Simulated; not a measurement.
# Sb2Ti2O6, PBE: a self-consistent calculation at fixed positions

Program: an electronic-structure code (development build), plane waves with its own PAW datasets. The cell is a known structure type with other elements put in, at an estimated volume. It was generated, and needn't be a real material.

## Input

Lengths are in Å, energies in eV and positions fractional. Keys for the starting density, mixing and convergence are left out.

```yaml
crystal:
  lattice:
    - [2.43337938, -1.79404533, -4.47074243]
    - [0.0, 3.02323034, -4.47074243]
    - [3.55160512, 1.79404533, 4.47074243]
  atoms:
    - { symbol: Sb, position: [0.342, 0.342, 0.026] }
    - { symbol: Sb, position: [0.658, 0.658, 0.974] }
    - { symbol: Ti, position: [0.156, 0.156, 0.468], spin: 1.0 }
    - { symbol: Ti, position: [0.844, 0.844, 0.532], spin: 1.0 }
    - { symbol: O, position: [0.54, 0.97, 0.77] }
    - { symbol: O, position: [0.26, 0.54, 0.77] }
    - { symbol: O, position: [0.97, 0.26, 0.77] }
    - { symbol: O, position: [0.46, 0.03, 0.23] }
    - { symbol: O, position: [0.74, 0.46, 0.23] }
    - { symbol: O, position: [0.03, 0.74, 0.23] }
kpoints:
  mp_grid: { grid: [4, 4, 4], shift: [0.0, 0.0, 0.5] }
magnetization:
  spin_polarized: true
scf:
  occupations: { method: fermi_dirac, width: 0.0223 }
hamiltonian:
  pseudopotentials: { kind: paw }
  xc: pbe
basis:
  ecutwfc: 420
```

## Result

- Free energy: -21372.4970 eV per cell, -2137.2497 eV per atom (its zero depends on the PAW datasets)
- Energy extrapolated to zero smearing: -21372.4929 eV per cell
- Valence electrons: 90
- k-points at the start of the run: 32 (the crystal's symmetry wasn't imposed)
- Spin: collinear
- Total spin moment of the cell: about 2.0 μB

Electrons near each atom are the smooth valence density's integral over a sphere (radii in Å: Sb 1.40, Ti 1.40, O 0.95). The spheres may overlap, only waves up to 11 Å⁻¹ are summed, and the values aren't ionic charges. The spin moments are the program's own, from other spheres that don't overlap.

| Atom | Electrons | Spin moment, μB |
|---|---|---|
| Sb 1 | 13.63 | -0.02 |
| Sb 2 | 13.63 | -0.02 |
| Ti 3 | 10.85 | 0.82 |
| Ti 4 | 10.85 | 0.82 |
| O 5 | 5.73 | -0.04 |
| O 6 | 5.73 | -0.04 |
| O 7 | 5.73 | -0.04 |
| O 8 | 5.73 | -0.04 |
| O 9 | 5.73 | -0.04 |
| O 10 | 5.73 | -0.04 |

Long-wave Fourier components of the smooth valence density, as its integral over the cell times exp(-iG·r), in electrons:

| h k l | d, Å | Re | Im |
|---|---|---|---|
| 0 0 1 | 5.110 | 8.65 | 0.00 |
| 1 0 0 | 4.471 | -2.64 | 0.00 |
| 0 1 0 | 4.471 | -2.64 | 0.00 |
| 1 1 -1 | 4.471 | -2.64 | 0.00 |
| 1 0 -1 | 3.990 | -20.9 | 0.00 |
| 0 1 -1 | 3.990 | -20.9 | 0.00 |
| 1 1 0 | 3.990 | -20.9 | 0.00 |
| 0 1 1 | 2.963 | -17.1 | 0.00 |
| 1 0 1 | 2.963 | -17.1 | 0.00 |
| 1 1 -2 | 2.963 | -17.1 | 0.00 |
| 1 -1 0 | 2.699 | 18.4 | 0.00 |
| 2 1 -1 | 2.699 | 18.4 | 0.00 |
| 1 2 -1 | 2.699 | 18.4 | 0.00 |
| 1 0 -2 | 2.564 | -1.92 | 0.00 |

This state isn't known to be the ground state.
